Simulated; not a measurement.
# B2I5C6, PBE: a self-consistent calculation at fixed positions

Program: an electronic-structure code (development build), plane waves with its own PAW datasets. The cell is a known structure type with other elements put in, then strained and with its atoms displaced. It was generated, and needn't be a real material.

## Input

Lengths are in Å, energies in eV and positions fractional. Keys for the starting density, mixing and convergence are left out.

```yaml
crystal:
  lattice:
    - [-0.068282, 4.110457, 0.04585]
    - [6.919878, -2.171907, -0.118871]
    - [2.879699, -0.155273, -9.502268]
  atoms:
    - { symbol: B, position: [0.993971, 0.912644, 0.58434] }
    - { symbol: B, position: [0.063088, 0.121029, 0.410406] }
    - { symbol: I, position: [0.357889, 0.75377, 0.380603] }
    - { symbol: I, position: [0.645618, 0.245491, 0.643262] }
    - { symbol: I, position: [0.315085, 0.617623, 0.819309] }
    - { symbol: I, position: [0.693554, 0.378726, 0.193552] }
    - { symbol: C, position: [0.00527, 0.036333, 0.269444] }
    - { symbol: C, position: [0.957993, 0.93579, 0.750225] }
    - { symbol: C, position: [0.331168, 0.678184, 0.076402] }
    - { symbol: C, position: [0.664168, 0.305544, 0.922098] }
    - { symbol: I, position: [0.990889, 0.993304, 0.005911] }
    - { symbol: C, position: [0.166906, 0.333692, 0.414874] }
    - { symbol: C, position: [0.807366, 0.647039, 0.592789] }
kpoints:
  mp_grid: { grid: [5, 3, 2], shift: [0.5, 0.0, 0.0] }
magnetization:
  spin_polarized: false
scf:
  occupations: { method: gaussian, width: 0.0272 }
  lower_state_search: "off"
hamiltonian:
  pseudopotentials: { kind: paw }
  xc: pbe
basis:
  ecutwfc: 420
```

## Result

- Free energy: -39350.6701 eV per cell, -3026.9746 eV per atom (its zero depends on the PAW datasets)
- Energy extrapolated to zero smearing: -39350.6676 eV per cell
- Valence electrons: 115
- k-points at the start of the run: 16
- Spin: not polarised

Electrons near each atom are the smooth valence density's integral over a sphere (radii in Å: B 1.15, I 1.40, C 1.06). The spheres may overlap, only waves up to 11 Å⁻¹ are summed, and the values aren't ionic charges.

| Atom | Electrons |
|---|---|
| B 1 | 2.75 |
| B 2 | 3.35 |
| I 3 | 14.84 |
| I 4 | 14.85 |
| I 5 | 14.85 |
| I 6 | 14.86 |
| C 7 | 3.30 |
| C 8 | 3.28 |
| C 9 | 2.99 |
| C 10 | 2.98 |
| I 11 | 14.81 |
| C 12 | 3.50 |
| C 13 | 3.22 |

Long-wave Fourier components of the smooth valence density, as its integral over the cell times exp(-iG·r), in electrons:

| h k l | d, Å | Re | Im |
|---|---|---|---|
| 0 0 1 | 9.460 | 1.71 | 0.65 |
| 0 1 0 | 6.560 | -2.18 | 0.13 |
| 0 1 1 | 6.369 | 2.35 | -0.23 |
| 0 1 -1 | 4.758 | 3.52 | 0.72 |
| 0 0 2 | 4.730 | -5.48 | 1.64 |
| 0 1 2 | 4.545 | -7.49 | 3.51 |
| 1 -1 0 | 3.949 | -7.56 | 0.96 |
| 1 0 0 | 3.892 | -3.22 | 1.22 |
| 1 -1 -1 | 3.799 | 16.9 | 0.93 |
| 1 0 1 | 3.690 | 11.2 | -0.41 |
| 1 0 -1 | 3.515 | 9.67 | 2.91 |
| 1 -1 1 | 3.507 | 8.86 | -0.41 |
| 0 2 1 | 3.438 | 42.1 | -1.01 |
| 0 1 -2 | 3.381 | 39.3 | 4.82 |

This state isn't known to be the ground state.
